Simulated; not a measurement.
# F8Na2Au2, RPBE: a self-consistent calculation at fixed positions

Program: an electronic-structure code (development build), plane waves with its own PAW datasets. The cell is disordered. It was generated, and needn't be a real material.

## Input

Lengths are in Å, energies in eV and positions fractional. Keys for the starting density, mixing and convergence are left out.

```yaml
crystal:
  lattice:
    - [5.444261, 0.076481, 1.744048]
    - [-0.965323, 4.953887, 0.122379]
    - [0.235744, -1.151111, 6.199678]
  atoms:
    - { symbol: F, position: [0.388538, 0.307892, 0.115281] }
    - { symbol: F, position: [0.670658, 0.603313, 0.588193] }
    - { symbol: F, position: [0.877129, 0.547626, 0.73832] }
    - { symbol: F, position: [0.513212, 0.460962, 0.852766] }
    - { symbol: F, position: [0.807239, 0.012054, 0.249829] }
    - { symbol: F, position: [0.338721, 0.677719, 0.153307] }
    - { symbol: F, position: [0.50973, 0.062479, 0.222291] }
    - { symbol: F, position: [0.999035, 0.740145, 0.480962] }
    - { symbol: Na, position: [0.825856, 0.495657, 0.153464] }
    - { symbol: Na, position: [0.146259, 0.989984, 0.839162] }
    - { symbol: Au, position: [0.286762, 0.458169, 0.509525] }
    - { symbol: Au, position: [0.729625, 0.085175, 0.64765] }
kpoints:
  mp_grid: { grid: [4, 4, 3], shift: [0.5, 0.0, 0.5] }
magnetization:
  spin_polarized: false
scf:
  occupations: { method: fermi_dirac, width: 0.0369 }
  lower_state_search: "off"
hamiltonian:
  pseudopotentials: { kind: paw }
  xc: rpbe
basis:
  ecutwfc: 420
```

## Result

- Free energy: -35769.4521 eV per cell, -2980.7877 eV per atom (its zero depends on the PAW datasets)
- Energy extrapolated to zero smearing: -35769.4397 eV per cell
- Valence electrons: 112
- k-points at the start of the run: 24
- Spin: not polarised

Electrons near each atom are the smooth valence density's integral over a sphere (radii in Å: F 0.96, Na 1.40, Au 1.40). The spheres may overlap, only waves up to 11 Å⁻¹ are summed, and the values aren't ionic charges.

| Atom | Electrons |
|---|---|
| F 1 | 6.54 |
| F 2 | 6.60 |
| F 3 | 6.66 |
| F 4 | 6.56 |
| F 5 | 6.60 |
| F 6 | 6.53 |
| F 7 | 6.50 |
| F 8 | 6.61 |
| Na 9 | 8.16 |
| Na 10 | 8.15 |
| Au 11 | 17.54 |
| Au 12 | 17.55 |

Long-wave Fourier components of the smooth valence density, as the integral over the cell of the density times exp(-iG·r), in electrons:

| h k l | d, Å | Re | Im |
|---|---|---|---|
| 0 0 1 | 5.910 | -16.4 | 5.96 |
| 1 0 0 | 5.355 | -8.27 | 8.61 |
| 0 1 0 | 4.948 | -12.2 | -4.20 |
| 1 0 1 | 4.789 | -14.5 | 2.06 |
| 0 1 -1 | 4.032 | 3.52 | -3.53 |
| 1 -1 0 | 3.864 | 4.42 | 1.41 |
| 1 -1 1 | 3.842 | 2.91 | -10.6 |
| 0 1 1 | 3.593 | 6.51 | -3.50 |
| 1 0 -1 | 3.463 | 2.36 | -10.0 |
| 1 1 0 | 3.442 | 6.73 | 24.4 |
| 1 1 1 | 3.144 | 8.98 | -13.1 |
| 1 0 2 | 3.021 | 16.9 | -11.4 |
| 0 0 2 | 2.955 | -7.88 | -24.0 |
| 1 -1 -1 | 2.845 | -4.65 | -21.5 |

This state isn't known to be the ground state.
